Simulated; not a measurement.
# Gd3Ag3Ge3, r2SCAN: a self-consistent calculation at fixed positions

Program: an electronic-structure code (development build), plane waves with its own PAW datasets. The cell matches entry 1509361 of the Crystallography Open Database, at 0.993 times its volume per atom.

## Input

Lengths are in Å, energies in eV and positions fractional. Keys for the starting density, mixing and convergence are left out.

```yaml
crystal:
  lattice:
    - [7.14884962, 0.0, 0.0]
    - [-3.57442481, 6.19108694, 0.0]
    - [0.0, 0.0, 4.22432023]
  atoms:
    - { symbol: Gd, position: [0.41674, 0.0, 0.0], spin: 7.0 }
    - { symbol: Gd, position: [0.58326, 0.58326, 0.0], spin: -7.0 }
    - { symbol: Gd, position: [0.0, 0.41674, 0.0], spin: 7.0 }
    - { symbol: Ag, position: [0.75131, 0.0, 0.5] }
    - { symbol: Ag, position: [0.24869, 0.24869, 0.5] }
    - { symbol: Ag, position: [0.0, 0.75131, 0.5] }
    - { symbol: Ge, position: [0.6667, 0.3333, 0.5] }
    - { symbol: Ge, position: [0.3333, 0.6667, 0.5] }
    - { symbol: Ge, position: [0.0, 0.0, 0.0] }
kpoints:
  mp_grid: { grid: [3, 3, 4], shift: [0.0, 0.0, 0.0] }
magnetization:
  spin_polarized: true
scf:
  occupations: { method: fermi_dirac }
hamiltonian:
  pseudopotentials: { kind: paw }
  xc: r2scan
basis:
  ecutwfc: 500
```

## Result

- Free energy: -63765.2713 eV per cell, -7085.0301 eV per atom (its zero depends on the PAW datasets)
- Energy extrapolated to zero smearing: -63765.2404 eV per cell
- Valence electrons: 153
- k-points at the start of the run: 12
- Spin: collinear
- Total spin moment of the cell: about 7.1 μB

Electrons near each atom are the smooth valence density's integral over a sphere (radii in Å: Gd 1.40, Ag 1.40, Ge 1.40). The spheres may overlap, only waves up to 11 Å⁻¹ are summed, and the values aren't ionic charges. The spin moments are the program's own, from other spheres that don't overlap.

| Atom | Electrons | Spin moment, μB |
|---|---|---|
| Gd 1 | 15.70 | 7.09 |
| Gd 2 | 15.70 | -7.11 |
| Gd 3 | 15.70 | 7.09 |
| Ag 4 | 18.15 | -0.01 |
| Ag 5 | 18.15 | -0.01 |
| Ag 6 | 18.15 | -0.01 |
| Ge 7 | 13.17 | -0.03 |
| Ge 8 | 13.17 | -0.03 |
| Ge 9 | 13.06 | -0.01 |

Long-wave Fourier components of the smooth valence density, as its integral over the cell times exp(-iG·r), in electrons:

| h k l | d, Å | Re | Im |
|---|---|---|---|
| 1 0 0 | 6.191 | 6.09 | 0.00 |
| 0 1 0 | 6.191 | 6.09 | 0.00 |
| 1 -1 0 | 6.191 | 6.07 | 0.00 |
| 0 0 1 | 4.224 | -17.9 | 0.00 |
| 1 1 0 | 3.574 | 3.61 | 5.90 |
| 1 -2 0 | 3.574 | 3.61 | 5.89 |
| 2 -1 0 | 3.574 | 3.61 | -5.89 |
| 0 1 1 | 3.489 | -1.59 | 0.00 |
| 0 1 -1 | 3.489 | -1.59 | 0.00 |
| 1 0 1 | 3.489 | -1.59 | 0.00 |
| 1 0 -1 | 3.489 | -1.59 | 0.00 |
| 1 -1 1 | 3.489 | -1.59 | 0.00 |
| 1 -1 -1 | 3.489 | -1.59 | 0.00 |
| 2 0 0 | 3.095 | 8.23 | 0.00 |

This state isn't known to be the ground state.
